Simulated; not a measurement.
# BRh, a composed functional: a self-consistent calculation at fixed positions

Program: an electronic-structure code (development build), plane waves with its own PAW datasets. The cell is a known structure type with other elements put in, at an estimated volume. It was generated, and needn't be a real material.

## Input

Lengths are in Å, energies in eV and positions fractional. Keys for the starting density, mixing and convergence are left out.

```yaml
crystal:
  lattice:
    - [2.54511, 0.0, 0.0]
    - [0.0, 2.54511, 0.0]
    - [0.0, 0.0, 2.54511]
  atoms:
    - { symbol: B, position: [0.0, 0.0, 0.0] }
    - { symbol: Rh, position: [0.5, 0.5, 0.5] }
kpoints:
  mp_grid: { grid: [4, 4, 4], shift: [0, 0, 0] }
magnetization:
  spin_polarized: false
scf:
  occupations: { method: fermi_dirac }
hamiltonian:
  pseudopotentials: { kind: paw }
  xc: { exchange: pbe, correlation: pbe, exx: { coeff: 0.235 } }
basis:
  ecutwfc: 420
```

## Result

The hybrid ran on the mesh above. Its free energy and density were then corrected to a 7×7×7 mesh, by adding the change that a PBE run showed between the two meshes.

- Free energy: -6559.7109 eV per cell, -3279.8554 eV per atom (its zero depends on the PAW datasets)
- Valence electrons: 20
- k-points at the start of the run: 10
- Spin: not polarised

Electrons near each atom are the smooth valence density's integral over a sphere (radii in Å: B 1.15, Rh 1.40). The spheres may overlap, only waves up to 11 Å⁻¹ are summed, and the values aren't ionic charges.

| Atom | Electrons |
|---|---|
| B 1 | 3.26 |
| Rh 2 | 17.52 |

Long-wave Fourier components of the smooth valence density, as its integral over the cell times exp(-iG·r), in electrons:

| h k l | d, Å | Re | Im |
|---|---|---|---|
| 0 0 1 | 2.545 | -8.21 | 0.00 |
| 0 1 0 | 2.545 | -8.21 | 0.00 |
| 1 0 0 | 2.545 | -8.21 | 0.00 |
| 0 1 1 | 1.800 | 5.81 | 0.00 |
| 0 1 -1 | 1.800 | 5.81 | 0.00 |
| 1 0 1 | 1.800 | 5.81 | 0.00 |
| 1 0 -1 | 1.800 | 5.81 | 0.00 |
| 1 1 0 | 1.800 | 5.81 | 0.00 |
| 1 -1 0 | 1.800 | 5.81 | 0.00 |
| 1 1 1 | 1.469 | -3.57 | 0.00 |
| 1 1 -1 | 1.469 | -3.57 | 0.00 |
| 1 -1 1 | 1.469 | -3.57 | 0.00 |
| 1 -1 -1 | 1.469 | -3.57 | 0.00 |
| 0 0 2 | 1.273 | 2.24 | 0.00 |

This state isn't known to be the ground state.
